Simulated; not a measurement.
# Al6Sb2EuIrSi2, PBE: a self-consistent calculation at fixed positions

Program: an electronic-structure code (development build), plane waves with its own PAW datasets. The cell is a stack of two films. It was generated, and needn't be a real material.

## Input

Lengths are in Å, energies in eV and positions fractional. Keys for the starting density, mixing and convergence are left out.

```yaml
crystal:
  lattice:
    - [4.308752, 0.134459, -0.11252]
    - [0.134459, 4.230491, -0.109043]
    - [-0.394935, -0.38273, 14.695472]
  atoms:
    - { symbol: Al, position: [0.345784, 0.731362, 0.157771] }
    - { symbol: Al, position: [0.873156, 0.250591, 0.37318] }
    - { symbol: Sb, position: [0.337346, 0.257724, 0.05236] }
    - { symbol: Sb, position: [0.856675, 0.734246, 0.263834] }
    - { symbol: Eu, position: [0.164907, 0.717175, 0.932739] }
    - { symbol: Ir, position: [0.167856, 0.702631, 0.663112] }
    - { symbol: Al, position: [0.185996, 0.191362, 0.749526] }
    - { symbol: Al, position: [0.671009, 0.713587, 0.744976] }
    - { symbol: Al, position: [0.196545, 0.208123, 0.571793] }
    - { symbol: Al, position: [0.665883, 0.724606, 0.570478] }
    - { symbol: Si, position: [0.672496, 0.231078, 0.853961] }
    - { symbol: Si, position: [0.656126, 0.211691, 0.475171] }
kpoints:
  mp_grid: { grid: [4, 4, 2], shift: [0.5, 0.0, 0.5] }
magnetization:
  spin_polarized: false
scf:
  occupations: { method: fermi_dirac }
  lower_state_search: "off"
hamiltonian:
  pseudopotentials: { kind: paw }
  xc: pbe
basis:
  ecutwfc: 420
```

## Result

- Free energy: -38160.2035 eV per cell, -3180.0170 eV per atom (its zero depends on the PAW datasets)
- Energy extrapolated to zero smearing: -38159.7534 eV per cell
- Valence electrons: 90
- k-points at the start of the run: 16
- Spin: not polarised

Electrons near each atom are the smooth valence density's integral over a sphere (radii in Å: Al 1.40, Sb 1.40, Eu 1.40, Ir 1.40, Si 1.40). The spheres may overlap, only waves up to 11 Å⁻¹ are summed, and the values aren't ionic charges.

| Atom | Electrons |
|---|---|
| Al 1 | 2.15 |
| Al 2 | 2.57 |
| Sb 3 | 13.36 |
| Sb 4 | 13.29 |
| Eu 5 | 14.85 |
| Ir 6 | 16.43 |
| Al 7 | 2.41 |
| Al 8 | 2.39 |
| Al 9 | 2.32 |
| Al 10 | 2.33 |
| Si 11 | 3.26 |
| Si 12 | 3.84 |

Long-wave Fourier components of the smooth valence density, as its integral over the cell times exp(-iG·r), in electrons:

| h k l | d, Å | Re | Im |
|---|---|---|---|
| 0 0 1 | 14.667 | 11.9 | 7.82 |
| 0 0 2 | 7.333 | -0.15 | -7.77 |
| 0 0 3 | 4.889 | 21.9 | 13.5 |
| 1 0 0 | 4.298 | 11.5 | -19.3 |
| 0 1 0 | 4.220 | -7.08 | 20.1 |
| 1 0 -1 | 4.182 | -22.2 | -17.6 |
| 0 1 -1 | 4.110 | 5.21 | -2.32 |
| 1 0 1 | 4.069 | 14.2 | -13.0 |
| 0 1 1 | 4.004 | -7.67 | -7.32 |
| 1 0 -2 | 3.793 | 2.28 | -19.4 |
| 0 1 -2 | 3.739 | 3.06 | -20.0 |
| 0 0 4 | 3.667 | 3.94 | 6.56 |
| 1 0 2 | 3.629 | -21.9 | -11.6 |
| 0 1 2 | 3.582 | -1.37 | -15.7 |

This state isn't known to be the ground state.
